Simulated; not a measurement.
# Ru4La2, PBE: a self-consistent calculation at fixed positions

Program: an electronic-structure code (development build), plane waves with its own PAW datasets. The cell is a known structure type with other elements put in, then strained and with its atoms displaced. It was generated, and needn't be a real material.

## Input

Lengths are in Å, energies in eV and positions fractional. Keys for the starting density, mixing and convergence are left out.

```yaml
crystal:
  lattice:
    - [0.023763, 3.828248, 3.872596]
    - [3.701646, 0.072997, 3.823362]
    - [3.822299, 3.899666, -0.047656]
  atoms:
    - { symbol: Ru, position: [0.636239, 0.63457, 0.626388] }
    - { symbol: Ru, position: [0.136117, 0.628782, 0.602987] }
    - { symbol: Ru, position: [0.640776, 0.609778, 0.110145] }
    - { symbol: Ru, position: [0.618563, 0.134358, 0.620807] }
    - { symbol: La, position: [0.000426, 0.970294, 0.024146] }
    - { symbol: La, position: [0.226044, 0.250455, 0.272551] }
kpoints:
  mp_grid: { grid: [4, 4, 4], shift: [0.0, 0.0, 0.0] }
magnetization:
  spin_polarized: false
scf:
  occupations: { method: fermi_dirac }
  lower_state_search: "off"
hamiltonian:
  pseudopotentials: { kind: paw }
  xc: pbe
basis:
  ecutwfc: 420
```

## Result

- Free energy: -36015.3044 eV per cell, -6002.5507 eV per atom (its zero depends on the PAW datasets)
- Energy extrapolated to zero smearing: -36015.1684 eV per cell
- Valence electrons: 86
- k-points at the start of the run: 36
- Spin: not polarised

Electrons near each atom are the smooth valence density's integral over a sphere (radii in Å: Ru 1.40, La 1.40). The spheres may overlap, only waves up to 11 Å⁻¹ are summed, and the values aren't ionic charges.

| Atom | Electrons |
|---|---|
| Ru 1 | 15.27 |
| Ru 2 | 15.27 |
| Ru 3 | 15.25 |
| Ru 4 | 15.26 |
| La 5 | 8.46 |
| La 6 | 8.46 |

Long-wave Fourier components of the smooth valence density, as its integral over the cell times exp(-iG·r), in electrons:

| h k l | d, Å | Re | Im |
|---|---|---|---|
| 0 0 1 | 4.499 | -12.6 | 9.48 |
| 1 1 1 | 4.425 | -8.63 | -13.4 |
| 1 0 0 | 4.386 | -9.44 | 11.6 |
| 0 1 0 | 4.311 | -11.7 | 11.6 |
| 1 1 0 | 3.871 | -0.29 | 0.23 |
| 1 0 1 | 3.825 | -0.95 | -0.89 |
| 0 1 1 | 3.747 | -1.21 | 0.90 |
| 1 1 2 | 2.729 | 6.59 | 0.76 |
| 1 0 -1 | 2.727 | 6.72 | 4.57 |
| 2 1 1 | 2.722 | 6.70 | 3.05 |
| 0 1 -1 | 2.719 | 6.22 | 0.44 |
| 1 2 1 | 2.659 | 6.16 | 4.62 |
| 1 -1 0 | 2.627 | 5.81 | -2.27 |
| 1 1 -1 | 2.349 | 11.9 | -13.1 |

This state isn't known to be the ground state.
